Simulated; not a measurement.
# F6KAgCs2, a composed functional: a self-consistent calculation at fixed positions

Program: an electronic-structure code (development build), plane waves with its own PAW datasets. The cell is disordered. It was generated, and needn't be a real material.

## Input

Lengths are in Å, energies in eV and positions fractional. Keys for the starting density, mixing and convergence are left out.

```yaml
crystal:
  lattice:
    - [6.064409, -1.238878, -1.583493]
    - [-1.867287, 6.534011, -0.084185]
    - [-0.435674, 0.178829, 5.438569]
  atoms:
    - { symbol: F, position: [0.963928, 0.653601, 0.513041] }
    - { symbol: F, position: [0.223966, 0.118211, 0.273865] }
    - { symbol: F, position: [0.870948, 0.835263, 0.564312] }
    - { symbol: F, position: [0.702284, 0.886719, 0.289633] }
    - { symbol: F, position: [0.781714, 0.155046, 0.287] }
    - { symbol: F, position: [0.917102, 0.024936, 0.146321] }
    - { symbol: K, position: [0.128441, 0.242219, 0.747727] }
    - { symbol: Ag, position: [0.522246, 0.514834, 0.270269] }
    - { symbol: Cs, position: [0.960271, 0.616055, 0.013757] }
    - { symbol: Cs, position: [0.485256, 0.854073, 0.703313] }
kpoints:
  mp_grid: { grid: [4, 3, 4], shift: [0.0, 0.5, 0.0] }
magnetization:
  spin_polarized: false
scf:
  occupations: { method: fermi_dirac, width: 0.0141 }
  lower_state_search: "off"
hamiltonian:
  pseudopotentials: { kind: paw }
  xc: { exchange: slater, correlation: pbe }
basis:
  ecutwfc: 420
```

## Result

- Free energy: -24459.9773 eV per cell, -2445.9977 eV per atom (its zero depends on the PAW datasets)
- Energy extrapolated to zero smearing: -24459.9767 eV per cell
- Valence electrons: 88
- k-points at the start of the run: 26
- Spin: not polarised

Electrons near each atom are the smooth valence density's integral over a sphere (radii in Å: F 0.96, K 1.40, Ag 1.40, Cs 1.40). The spheres may overlap, only waves up to 11 Å⁻¹ are summed, and the values aren't ionic charges.

| Atom | Electrons |
|---|---|
| F 1 | 6.65 |
| F 2 | 6.55 |
| F 3 | 6.68 |
| F 4 | 6.66 |
| F 5 | 6.62 |
| F 6 | 6.63 |
| K 7 | 7.84 |
| Ag 8 | 17.88 |
| Cs 9 | 6.67 |
| Cs 10 | 6.68 |

Long-wave Fourier components of the smooth valence density, as the integral over the cell of the density times exp(-iG·r), in electrons:

| h k l | d, Å | Re | Im |
|---|---|---|---|
| 0 1 0 | 6.042 | 2.34 | 8.19 |
| 1 -1 0 | 5.427 | 26.4 | 6.49 |
| 1 0 0 | 5.368 | 5.51 | 13.7 |
| 0 0 1 | 5.115 | -10.5 | -25.1 |
| 1 0 -1 | 4.582 | -12.0 | -16.4 |
| 1 -1 -1 | 4.267 | -5.53 | 20.2 |
| 0 1 -1 | 4.167 | 3.48 | -9.87 |
| 0 1 1 | 3.685 | -4.58 | -5.89 |
| 1 -2 0 | 3.371 | -9.29 | 16.3 |
| 1 -1 1 | 3.344 | -1.36 | -12.2 |
| 1 1 0 | 3.329 | 1.12 | 3.23 |
| 1 1 -1 | 3.242 | 1.88 | 15.5 |
| 1 0 1 | 3.191 | 11.1 | 6.80 |
| 2 -1 -1 | 3.077 | -0.14 | -28.0 |

This state isn't known to be the ground state.
